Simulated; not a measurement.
# TlPr, a composed functional: a self-consistent calculation at fixed positions

Program: an electronic-structure code (development build), plane waves with its own PAW datasets. The cell is a known structure type with other elements put in, then strained and with its atoms displaced. It was generated, and needn't be a real material.

## Input

Lengths are in Å, energies in eV and positions fractional. Keys for the starting density, mixing and convergence are left out.

```yaml
crystal:
  lattice:
    - [3.950787, -0.056087, -0.013273]
    - [-0.056087, 3.944021, 0.002521]
    - [-0.013431, 0.002551, 4.021181]
  atoms:
    - { symbol: Tl, position: [0.037105, 0.063971, 0.971908] }
    - { symbol: Pr, position: [0.465268, 0.60872, 0.446779] }
kpoints:
  mp_grid: { grid: [5, 5, 5], shift: [0.0, 0.5, 0.0] }
magnetization:
  spin_polarized: false
scf:
  occupations: { method: methfessel_paxton, width: 0.0214 }
  lower_state_search: "off"
hamiltonian:
  pseudopotentials: { kind: paw }
  xc:
    exchange: { pbe: { weight: 1.0, kappa: 1.114, mu: 0.196 } }
    correlation: pbe
basis:
  ecutwfc: 420
```

## Result

- Free energy: -18325.3019 eV per cell, -9162.6509 eV per atom (its zero depends on the PAW datasets)
- Energy extrapolated to zero smearing: -18325.3016 eV per cell
- Valence electrons: 26
- k-points at the start of the run: 63
- Spin: not polarised

Electrons near each atom are the smooth valence density's integral over a sphere (radii in Å: Tl 1.40, Pr 1.40). The spheres may overlap, only waves up to 11 Å⁻¹ are summed, and the values aren't ionic charges.

| Atom | Electrons |
|---|---|
| Tl 1 | 11.36 |
| Pr 2 | 10.38 |

Long-wave Fourier components of the smooth valence density, as its integral over the cell times exp(-iG·r), in electrons:

| h k l | d, Å | Re | Im |
|---|---|---|---|
| 0 0 1 | 4.021 | 1.50 | -0.99 |
| 1 0 0 | 3.950 | 1.17 | -3.74 |
| 0 1 0 | 3.943 | 2.25 | 1.37 |
| 1 -1 0 | 2.831 | 9.52 | 5.10 |
| 1 0 -1 | 2.827 | 11.0 | -3.15 |
| 0 1 1 | 2.817 | 11.0 | -3.17 |
| 0 1 -1 | 2.814 | 8.00 | -7.80 |
| 1 0 1 | 2.808 | 10.6 | 2.29 |
| 1 1 0 | 2.752 | 9.39 | -5.88 |
| 1 -1 -1 | 2.321 | 1.75 | -2.01 |
| 1 -1 1 | 2.309 | 3.32 | -1.82 |
| 1 1 -1 | 2.275 | 0.78 | -0.88 |
| 1 1 1 | 2.267 | 0.72 | -1.61 |
| 0 0 2 | 2.011 | 5.54 | 2.89 |

This state isn't known to be the ground state.
